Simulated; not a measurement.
# Cl6HfTe4, a composed functional: a self-consistent calculation at fixed positions

Program: an electronic-structure code (development build), plane waves with its own PAW datasets. The cell is a known structure type with other elements put in, at an estimated volume, with no exact symmetry. It was generated, and needn't be a real material.

## Input

Lengths are in Å, energies in eV and positions fractional. Keys for the starting density, mixing and convergence are left out.

```yaml
crystal:
  lattice:
    - [6.82605063, 0.05308135, 0.01965606]
    - [0.68434939, 6.5737091, -0.02778726]
    - [1.99651392, 1.92502062, 7.21490737]
  atoms:
    - { symbol: Cl, position: [0.120082, 0.64079, 0.106584] }
    - { symbol: Cl, position: [0.868965, 0.341653, 0.888325] }
    - { symbol: Hf, position: [0.997381, 0.999398, 0.997423] }
    - { symbol: Cl, position: [0.207861, 0.015951, 0.690875] }
    - { symbol: Cl, position: [0.774116, 0.96024, 0.309292] }
    - { symbol: Cl, position: [0.274302, 0.127367, 0.082191] }
    - { symbol: Cl, position: [0.724245, 0.870301, 0.919826] }
    - { symbol: Te, position: [0.489121, 0.428828, 0.289765] }
    - { symbol: Te, position: [0.500888, 0.566146, 0.725334] }
    - { symbol: Te, position: [0.274666, 0.695468, 0.465905] }
    - { symbol: Te, position: [0.724177, 0.340925, 0.531779] }
kpoints:
  mp_grid: { grid: [3, 3, 3], shift: [0.0, 0.0, 0.0] }
magnetization:
  spin_polarized: false
scf:
  occupations: { method: fermi_dirac }
  lower_state_search: "off"
hamiltonian:
  pseudopotentials: { kind: paw }
  xc: { exchange: r2scan, correlation: pbe }
basis:
  ecutwfc: 500
```

## Result

- Free energy: -50222.2248 eV per cell, -4565.6568 eV per atom (its zero depends on the PAW datasets)
- Energy extrapolated to zero smearing: -50222.2238 eV per cell
- Valence electrons: 132
- k-points at the start of the run: 14
- Spin: not polarised

Electrons near each atom are the smooth valence density's integral over a sphere (radii in Å: Cl 1.28, Hf 1.40, Te 1.40). The spheres may overlap, only waves up to 11 Å⁻¹ are summed, and the values aren't ionic charges.

| Atom | Electrons |
|---|---|
| Cl 1 | 6.30 |
| Cl 2 | 6.33 |
| Hf 3 | 24.02 |
| Cl 4 | 6.32 |
| Cl 5 | 6.29 |
| Cl 6 | 6.27 |
| Cl 7 | 6.30 |
| Te 8 | 14.03 |
| Te 9 | 14.06 |
| Te 10 | 14.00 |
| Te 11 | 14.09 |

Long-wave Fourier components of the smooth valence density, as its integral over the cell times exp(-iG·r), in electrons:

| h k l | d, Å | Re | Im |
|---|---|---|---|
| 0 0 1 | 7.218 | 6.26 | 0.51 |
| 1 0 0 | 6.580 | 0.31 | -0.04 |
| 0 1 0 | 6.357 | -0.75 | 1.67 |
| 1 0 1 | 5.586 | 29.2 | 1.26 |
| 0 1 1 | 5.507 | 33.9 | -1.20 |
| 1 1 1 | 4.781 | 13.1 | 5.09 |
| 1 1 0 | 4.674 | 59.8 | -0.96 |
| 1 -1 0 | 4.476 | 23.8 | -1.54 |
| 1 0 -1 | 4.363 | 38.6 | 0.05 |
| 0 1 -1 | 4.268 | 35.1 | -0.71 |
| 1 -1 -1 | 3.824 | 31.9 | 2.28 |
| 1 -1 1 | 3.784 | 27.2 | 3.36 |
| 0 0 2 | 3.609 | 19.1 | 2.75 |
| 1 0 2 | 3.549 | 24.2 | -0.87 |

This state isn't known to be the ground state.
